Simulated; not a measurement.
# Ir3TbGa2, LDA: a self-consistent calculation at fixed positions

Program: an electronic-structure code (development build), plane waves with its own PAW datasets. The cell is a known structure type with other elements put in, then strained and with its atoms displaced. It was generated, and needn't be a real material.

## Input

Lengths are in Å, energies in eV and positions fractional. Keys for the starting density, mixing and convergence are left out.

```yaml
crystal:
  lattice:
    - [5.57159, 0.002575, -0.007937]
    - [-2.783565, 4.891049, -0.006068]
    - [-0.005548, -0.008101, 3.946887]
  atoms:
    - { symbol: Ir, position: [0.491832, 0.002467, 0.518081] }
    - { symbol: Ir, position: [0.495141, 0.490853, 0.501283] }
    - { symbol: Ir, position: [0.995825, 0.497764, 0.512799] }
    - { symbol: Tb, position: [0.999108, 0.993043, 0.006533] }
    - { symbol: Ga, position: [0.335321, 0.665587, 0.985387] }
    - { symbol: Ga, position: [0.641519, 0.326006, 0.981659] }
kpoints:
  mp_grid: { grid: [4, 4, 5], shift: [0.5, 0.0, 0.0] }
magnetization:
  spin_polarized: false
scf:
  occupations: { method: gaussian, width: 0.0345 }
  lower_state_search: "off"
hamiltonian:
  pseudopotentials: { kind: paw }
  xc: lda
basis:
  ecutwfc: 420
```

## Result

- Free energy: -52135.4064 eV per cell, -8689.2344 eV per atom (its zero depends on the PAW datasets)
- Energy extrapolated to zero smearing: -52135.3734 eV per cell
- Valence electrons: 96
- k-points at the start of the run: 40
- Spin: not polarised

Electrons near each atom are the smooth valence density's integral over a sphere (radii in Å: Ir 1.40, Tb 1.40, Ga 1.40). The spheres may overlap, only waves up to 11 Å⁻¹ are summed, and the values aren't ionic charges.

| Atom | Electrons |
|---|---|
| Ir 1 | 16.06 |
| Ir 2 | 16.11 |
| Ir 3 | 16.01 |
| Tb 4 | 16.77 |
| Ga 5 | 12.52 |
| Ga 6 | 12.61 |

Long-wave Fourier components of the smooth valence density, as its integral over the cell times exp(-iG·r), in electrons:

| h k l | d, Å | Re | Im |
|---|---|---|---|
| 0 1 0 | 4.892 | -9.17 | -0.81 |
| 1 0 0 | 4.844 | -11.1 | -1.60 |
| 1 -1 0 | 4.840 | -8.22 | -2.49 |
| 0 0 1 | 3.947 | -2.60 | 4.11 |
| 0 1 -1 | 3.078 | 12.9 | 2.34 |
| 1 0 -1 | 3.066 | 11.5 | 1.86 |
| 0 1 1 | 3.066 | 13.4 | 0.05 |
| 1 -1 -1 | 3.059 | 13.4 | 3.50 |
| 1 -1 1 | 3.058 | 14.0 | -2.97 |
| 1 0 1 | 3.053 | 11.3 | -2.17 |
| 1 1 0 | 2.816 | 18.9 | 2.39 |
| 1 -2 0 | 2.814 | 19.1 | -0.55 |
| 2 -1 0 | 2.786 | 18.6 | 2.40 |
| 0 2 0 | 2.446 | 24.5 | 1.26 |

This state isn't known to be the ground state.
